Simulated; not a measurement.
# Pt10V5, r2SCAN: a self-consistent calculation at fixed positions

Program: an electronic-structure code (development build), plane waves with its own PAW datasets. The cell is a slab in vacuum. It was generated, and needn't be a real material.

## Input

Lengths are in Å, energies in eV and positions fractional. Keys for the starting density, mixing and convergence are left out.

```yaml
crystal:
  lattice:
    - [3.772684, 0.0, 0.0]
    - [-0.000146, 2.710721, 0.0]
    - [0.0, 0.0, 36.1749517]
  atoms:
    - { symbol: Pt, position: [0.276567, 0.718031, 0.23496922] }
    - { symbol: Pt, position: [0.761704, 0.294433, 0.35245657] }
    - { symbol: Pt, position: [0.269979, 0.746678, 0.46394927] }
    - { symbol: Pt, position: [0.791829, 0.185274, 0.57533919] }
    - { symbol: Pt, position: [0.299677, 0.794295, 0.6918573] }
    - { symbol: Pt, position: [0.243431, 0.729053, 0.30805266] }
    - { symbol: Pt, position: [0.736987, 0.300327, 0.4242123] }
    - { symbol: Pt, position: [0.220201, 0.784348, 0.5390162] }
    - { symbol: Pt, position: [0.734434, 0.223135, 0.6469573] }
    - { symbol: Pt, position: [0.242492, 0.672541, 0.76503079] }
    - { symbol: V, position: [0.781955, 0.21472, 0.27819323] }
    - { symbol: V, position: [0.297471, 0.780971, 0.38236442] }
    - { symbol: V, position: [0.744898, 0.227836, 0.50115569] }
    - { symbol: V, position: [0.251147, 0.797055, 0.6101187] }
    - { symbol: V, position: [0.749302, 0.306249, 0.72924721] }
kpoints:
  mp_grid: { grid: [5, 7, 1], shift: [0.5, 0.5, 0.0] }
magnetization:
  spin_polarized: false
scf:
  occupations: { method: methfessel_paxton, width: 0.0455 }
  lower_state_search: "off"
hamiltonian:
  pseudopotentials: { kind: paw }
  xc: r2scan
efield:
  axis: 3
  dipole_correction: true
basis:
  ecutwfc: 500
```

## Result

- Free energy: -139956.5495 eV per cell, -9330.4366 eV per atom (its zero depends on the PAW datasets)
- Energy extrapolated to zero smearing: -139956.5487 eV per cell
- Valence electrons: 245
- k-points at the start of the run: 18
- Spin: not polarised

Electrons near each atom are the smooth valence density's integral over a sphere (radii in Å: Pt 1.40, V 1.40). The spheres may overlap, only waves up to 11 Å⁻¹ are summed, and the values aren't ionic charges.

| Atom | Electrons |
|---|---|
| Pt 1 | 16.94 |
| Pt 2 | 17.43 |
| Pt 3 | 17.30 |
| Pt 4 | 17.61 |
| Pt 5 | 17.26 |
| Pt 6 | 17.41 |
| Pt 7 | 17.32 |
| Pt 8 | 17.53 |
| Pt 9 | 17.29 |
| Pt 10 | 17.05 |
| V 11 | 12.44 |
| V 12 | 12.56 |
| V 13 | 12.43 |
| V 14 | 12.60 |
| V 15 | 12.39 |

Long-wave Fourier components of the smooth valence density, as its integral over the cell times exp(-iG·r), in electrons:

| h k l | d, Å | Re | Im |
|---|---|---|---|
| 0 0 1 | 36.175 | -134 | -0.04 |
| 0 0 2 | 18.087 | -26.8 | 0.55 |
| 0 0 3 | 12.058 | 34.4 | 1.38 |
| 0 0 4 | 9.044 | 24.2 | -5.42 |
| 0 0 5 | 7.235 | -9.77 | 5.56 |
| 0 0 6 | 6.029 | -21.6 | -0.12 |
| 0 0 7 | 5.168 | 2.43 | -3.80 |
| 0 0 8 | 4.522 | 8.80 | 1.97 |
| 0 0 9 | 4.019 | 13.4 | -0.28 |
| 1 0 0 | 3.773 | -3.54 | -15.5 |
| 1 0 1 | 3.752 | 0.28 | -5.29 |
| 1 0 -1 | 3.752 | 0.93 | -4.59 |
| 1 0 2 | 3.693 | 2.53 | 15.7 |
| 1 0 -2 | 3.693 | 5.02 | 19.4 |

This state isn't known to be the ground state.
